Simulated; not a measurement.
# In4P4Ca2, PBE: a self-consistent calculation at fixed positions

Program: an electronic-structure code (development build), plane waves with its own PAW datasets. The cell is a known structure type with other elements put in, then strained and with its atoms displaced. It was generated, and needn't be a real material.

## Input

Lengths are in Å, energies in eV and positions fractional. Keys for the starting density, mixing and convergence are left out.

```yaml
crystal:
  lattice:
    - [4.123704, 0.003102, -0.003514]
    - [-2.059166, 3.58232, 0.002452]
    - [-0.015016, 0.003431, 17.846351]
  atoms:
    - { symbol: In, position: [0.346819, 0.68487, 0.174431] }
    - { symbol: In, position: [0.662653, 0.34326, 0.668043] }
    - { symbol: In, position: [0.342997, 0.681248, 0.329688] }
    - { symbol: In, position: [0.661846, 0.327498, 0.828745] }
    - { symbol: P, position: [0.319777, 0.656508, 0.604481] }
    - { symbol: P, position: [0.649695, 0.317384, 0.103327] }
    - { symbol: P, position: [0.327311, 0.669383, 0.894724] }
    - { symbol: P, position: [0.659249, 0.329126, 0.399524] }
    - { symbol: Ca, position: [0.012526, 0.998953, 0.996345] }
    - { symbol: Ca, position: [0.998641, 0.995817, 0.497337] }
kpoints:
  mp_grid: { grid: [5, 5, 1], shift: [0.0, 0.0, 0.0] }
magnetization:
  spin_polarized: false
scf:
  occupations: { method: fermi_dirac }
  lower_state_search: "off"
hamiltonian:
  pseudopotentials: { kind: paw }
  xc: pbe
basis:
  ecutwfc: 420
```

## Result

- Free energy: -29053.6870 eV per cell, -2905.3687 eV per atom (its zero depends on the PAW datasets)
- Energy extrapolated to zero smearing: -29053.6816 eV per cell
- Valence electrons: 92
- k-points at the start of the run: 13
- Spin: not polarised

Electrons near each atom are the smooth valence density's integral over a sphere (radii in Å: In 1.40, P 1.39, Ca 1.40). The spheres may overlap, only waves up to 11 Å⁻¹ are summed, and the values aren't ionic charges.

| Atom | Electrons |
|---|---|
| In 1 | 11.43 |
| In 2 | 11.46 |
| In 3 | 11.44 |
| In 4 | 11.44 |
| P 5 | 4.50 |
| P 6 | 4.44 |
| P 7 | 4.50 |
| P 8 | 4.49 |
| Ca 9 | 8.39 |
| Ca 10 | 8.41 |

Long-wave Fourier components of the smooth valence density, as the integral over the cell of the density times exp(-iG·r), in electrons:

| h k l | d, Å | Re | Im |
|---|---|---|---|
| 0 0 1 | 17.846 | -0.58 | 0.00 |
| 0 0 2 | 8.923 | -3.28 | 0.76 |
| 0 0 3 | 5.949 | -0.15 | 1.08 |
| 0 0 4 | 4.462 | -12.2 | 1.33 |
| 0 1 0 | 3.584 | -8.19 | 0.91 |
| 1 0 0 | 3.577 | -11.3 | -0.43 |
| 1 -1 0 | 3.572 | -9.69 | -1.38 |
| 0 0 5 | 3.569 | 1.52 | -1.15 |
| 0 1 1 | 3.514 | 22.3 | -1.99 |
| 0 1 -1 | 3.514 | -20.5 | 1.39 |
| 1 0 -1 | 3.508 | 20.0 | -1.52 |
| 1 0 1 | 3.506 | -20.2 | 0.46 |
| 1 -1 -1 | 3.504 | -21.2 | -1.14 |
| 1 -1 1 | 3.502 | 20.7 | 0.57 |

This state isn't known to be the ground state.
